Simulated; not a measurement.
# O4AsB, r2SCAN: a self-consistent calculation at fixed positions

Program: an electronic-structure code (development build), plane waves with its own PAW datasets. The cell is strained, with displaced atoms. It was generated, and needn't be a real material.

## Input

Lengths are in Å, energies in eV and positions fractional. Keys for the starting density, mixing and convergence are left out.

```yaml
crystal:
  lattice:
    - [0.02454, 4.516849, 0.029288]
    - [4.569943, 0.02454, 0.081641]
    - [2.234957, 2.248351, -3.418558]
  atoms:
    - { symbol: O, position: [0.416085, 0.299726, 0.72904] }
    - { symbol: O, position: [0.71404, 0.119828, 0.304132] }
    - { symbol: O, position: [0.867355, 0.977031, 0.735347] }
    - { symbol: O, position: [0.056173, 0.569446, 0.253768] }
    - { symbol: As, position: [0.974094, 0.971477, 0.997] }
    - { symbol: B, position: [0.791605, 0.265018, 0.453272] }
kpoints:
  mp_grid: { grid: [5, 5, 5], shift: [0.0, 0.0, 0.0] }
magnetization:
  spin_polarized: false
scf:
  occupations: { method: fermi_dirac }
  lower_state_search: "off"
hamiltonian:
  pseudopotentials: { kind: paw }
  xc: r2scan
basis:
  ecutwfc: 500
```

## Result

- Free energy: -7293.6915 eV per cell, -1215.6152 eV per atom (its zero depends on the PAW datasets)
- Energy extrapolated to zero smearing: -7293.6915 eV per cell
- Valence electrons: 42
- k-points at the start of the run: 63
- Spin: not polarised

Electrons near each atom are the smooth valence density's integral over a sphere (radii in Å: O 0.95, As 1.40, B 1.15). The spheres may overlap, only waves up to 11 Å⁻¹ are summed, and the values aren't ionic charges.

| Atom | Electrons |
|---|---|
| O 1 | 5.69 |
| O 2 | 6.01 |
| O 3 | 6.14 |
| O 4 | 5.87 |
| As 5 | 16.32 |
| B 6 | 5.25 |

Long-wave Fourier components of the smooth valence density, as its integral over the cell times exp(-iG·r), in electrons:

| h k l | d, Å | Re | Im |
|---|---|---|---|
| 0 1 0 | 3.880 | 13.3 | -5.03 |
| 1 0 0 | 3.808 | 13.8 | 7.53 |
| 1 0 1 | 3.764 | 13.0 | -5.73 |
| 0 1 1 | 3.755 | 11.9 | 9.73 |
| 0 0 1 | 3.472 | 6.47 | 0.07 |
| 1 1 1 | 3.228 | 6.20 | 3.91 |
| 1 -1 0 | 3.195 | 7.46 | 2.08 |
| 1 1 0 | 2.406 | 9.20 | 15.4 |
| 1 -1 1 | 2.370 | 11.2 | 11.9 |
| 1 -1 -1 | 2.333 | 7.68 | -13.3 |
| 1 1 2 | 2.325 | 7.36 | -7.40 |
| 0 2 1 | 2.284 | -1.10 | 2.03 |
| 2 0 1 | 2.258 | -1.27 | 4.09 |
| 0 1 -1 | 2.095 | 4.97 | -0.30 |

This state isn't known to be the ground state.
